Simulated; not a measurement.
# B4N6Na2, PBE: a self-consistent calculation at fixed positions

Program: an electronic-structure code (development build), plane waves with its own PAW datasets. The cell is a known structure type with other elements put in, at an estimated volume. It was generated, and needn't be a real material.

## Input

Lengths are in Å, energies in eV and positions fractional. Keys for the starting density, mixing and convergence are left out.

```yaml
crystal:
  lattice:
    - [4.309583, 2.504365, 0.0]
    - [4.309583, -2.504365, 0.0]
    - [0.0, 0.0, -4.440673]
  atoms:
    - { symbol: B, position: [0.019, 0.323, 0.0] }
    - { symbol: B, position: [0.981, 0.677, 0.5] }
    - { symbol: B, position: [0.677, 0.981, 0.0] }
    - { symbol: B, position: [0.323, 0.019, 0.5] }
    - { symbol: "N", position: [0.077, 0.373, 0.627] }
    - { symbol: "N", position: [0.923, 0.627, 0.127] }
    - { symbol: "N", position: [0.627, 0.923, 0.627] }
    - { symbol: "N", position: [0.373, 0.077, 0.127] }
    - { symbol: "N", position: [0.195, 0.805, 0.524] }
    - { symbol: "N", position: [0.805, 0.195, 0.024] }
    - { symbol: Na, position: [0.343, 0.657, 0.025] }
    - { symbol: Na, position: [0.657, 0.343, 0.525] }
kpoints:
  mp_grid: { grid: [4, 4, 4], shift: [0.0, 0.0, 0.0] }
magnetization:
  spin_polarized: false
scf:
  occupations: { method: fermi_dirac }
  lower_state_search: "off"
hamiltonian:
  pseudopotentials: { kind: paw }
  xc: pbe
basis:
  ecutwfc: 420
```

## Result

- Free energy: -5902.2458 eV per cell, -491.8538 eV per atom (its zero depends on the PAW datasets)
- Energy extrapolated to zero smearing: -5902.1260 eV per cell
- Valence electrons: 60
- k-points at the start of the run: 21
- Spin: not polarised

Electrons near each atom are the smooth valence density's integral over a sphere (radii in Å: B 1.15, N 1.02, Na 1.40). The spheres may overlap, only waves up to 11 Å⁻¹ are summed, and the values aren't ionic charges.

| Atom | Electrons |
|---|---|
| B 1 | 4.16 |
| B 2 | 4.16 |
| B 3 | 4.16 |
| B 4 | 4.16 |
| N 5 | 5.11 |
| N 6 | 5.11 |
| N 7 | 5.11 |
| N 8 | 5.11 |
| N 9 | 5.11 |
| N 10 | 5.11 |
| Na 11 | 8.76 |
| Na 12 | 8.76 |

Long-wave Fourier components of the smooth valence density, as its integral over the cell times exp(-iG·r), in electrons:

| h k l | d, Å | Re | Im |
|---|---|---|---|
| 0 1 0 | 4.331 | -1.78 | 0.00 |
| 1 0 0 | 4.331 | -1.78 | 0.00 |
| 1 1 0 | 4.310 | 3.50 | 0.00 |
| 0 1 1 | 3.100 | 2.05 | 3.74 |
| 0 1 -1 | 3.100 | -2.05 | 3.74 |
| 1 0 1 | 3.100 | -2.05 | -3.74 |
| 1 0 -1 | 3.100 | 2.05 | -3.74 |
| 1 -1 0 | 2.504 | -13.9 | 0.00 |
| 1 2 0 | 2.492 | -9.90 | 0.00 |
| 2 1 0 | 2.492 | -9.90 | 0.00 |
| 0 0 2 | 2.220 | 18.2 | -15.0 |
| 1 -1 1 | 2.181 | -4.55 | 9.26 |
| 1 -1 -1 | 2.181 | 4.55 | 9.26 |
| 1 2 1 | 2.173 | -1.69 | 4.45 |

This state isn't known to be the ground state.
